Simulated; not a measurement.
# In4As4Ca2Sn, a composed functional: a self-consistent calculation at fixed positions

Program: an electronic-structure code (development build), plane waves with its own PAW datasets. The cell is a crystal's, with a point defect. It was generated, and needn't be a real material.

## Input

Lengths are in Å, energies in eV and positions fractional. Keys for the starting density, mixing and convergence are left out.

```yaml
crystal:
  lattice:
    - [4.51133, 0.027651, -0.153977]
    - [-2.231718, 3.824037, 0.006141]
    - [-0.657973, -0.349581, 18.461155]
  atoms:
    - { symbol: In, position: [0.336066, 0.715281, 0.192345] }
    - { symbol: In, position: [0.639709, 0.286351, 0.667872] }
    - { symbol: In, position: [0.341486, 0.642209, 0.323663] }
    - { symbol: In, position: [0.660078, 0.337495, 0.823621] }
    - { symbol: As, position: [0.341907, 0.738535, 0.602508] }
    - { symbol: As, position: [0.578139, 0.27142, 0.101304] }
    - { symbol: As, position: [0.378369, 0.727256, 0.890123] }
    - { symbol: As, position: [0.636422, 0.334128, 0.397342] }
    - { symbol: Ca, position: [0.977874, 0.981247, 0.997291] }
    - { symbol: Ca, position: [0.043511, 0.006277, 0.508436] }
    - { symbol: Sn, position: [0.982132, 0.031273, 0.244148] }
kpoints:
  mp_grid: { grid: [5, 5, 1], shift: [0.0, 0.0, 0.5] }
magnetization:
  spin_polarized: false
scf:
  occupations: { method: fermi_dirac }
  lower_state_search: "off"
hamiltonian:
  pseudopotentials: { kind: paw }
  xc: { exchange: r2scan, correlation: pbe }
basis:
  ecutwfc: 500
```

## Result

- Free energy: -51585.9916 eV per cell, -4689.6356 eV per atom (its zero depends on the PAW datasets)
- Energy extrapolated to zero smearing: -51585.9555 eV per cell
- Valence electrons: 146
- k-points at the start of the run: 13
- Spin: not polarised

Electrons near each atom are the smooth valence density's integral over a sphere (radii in Å: In 1.40, As 1.40, Ca 1.40, Sn 1.40). The spheres may overlap, only waves up to 11 Å⁻¹ are summed, and the values aren't ionic charges.

| Atom | Electrons |
|---|---|
| In 1 | 11.67 |
| In 2 | 11.41 |
| In 3 | 11.58 |
| In 4 | 11.30 |
| As 5 | 14.21 |
| As 6 | 13.96 |
| As 7 | 14.03 |
| As 8 | 14.00 |
| Ca 9 | 8.29 |
| Ca 10 | 8.33 |
| Sn 11 | 12.40 |

Long-wave Fourier components of the smooth valence density, as its integral over the cell times exp(-iG·r), in electrons:

| h k l | d, Å | Re | Im |
|---|---|---|---|
| 0 0 1 | 18.419 | -1.60 | -13.3 |
| 0 0 2 | 9.209 | -9.75 | -0.32 |
| 0 0 3 | 6.140 | -1.39 | 17.6 |
| 0 0 4 | 4.605 | -26.9 | -2.40 |
| 1 0 0 | 3.901 | -30.6 | -4.19 |
| 1 0 -1 | 3.879 | 4.47 | 10.8 |
| 1 -1 0 | 3.866 | -20.6 | -4.43 |
| 0 1 0 | 3.836 | -1.65 | -0.27 |
| 1 -1 -1 | 3.815 | -4.32 | 15.5 |
| 0 1 -1 | 3.783 | 4.06 | 5.45 |
| 1 0 1 | 3.757 | -7.92 | -5.91 |
| 1 -1 1 | 3.752 | 8.83 | -11.7 |
| 0 1 1 | 3.728 | 3.67 | -5.10 |
| 1 0 -2 | 3.698 | 10.8 | 0.59 |

This state isn't known to be the ground state.
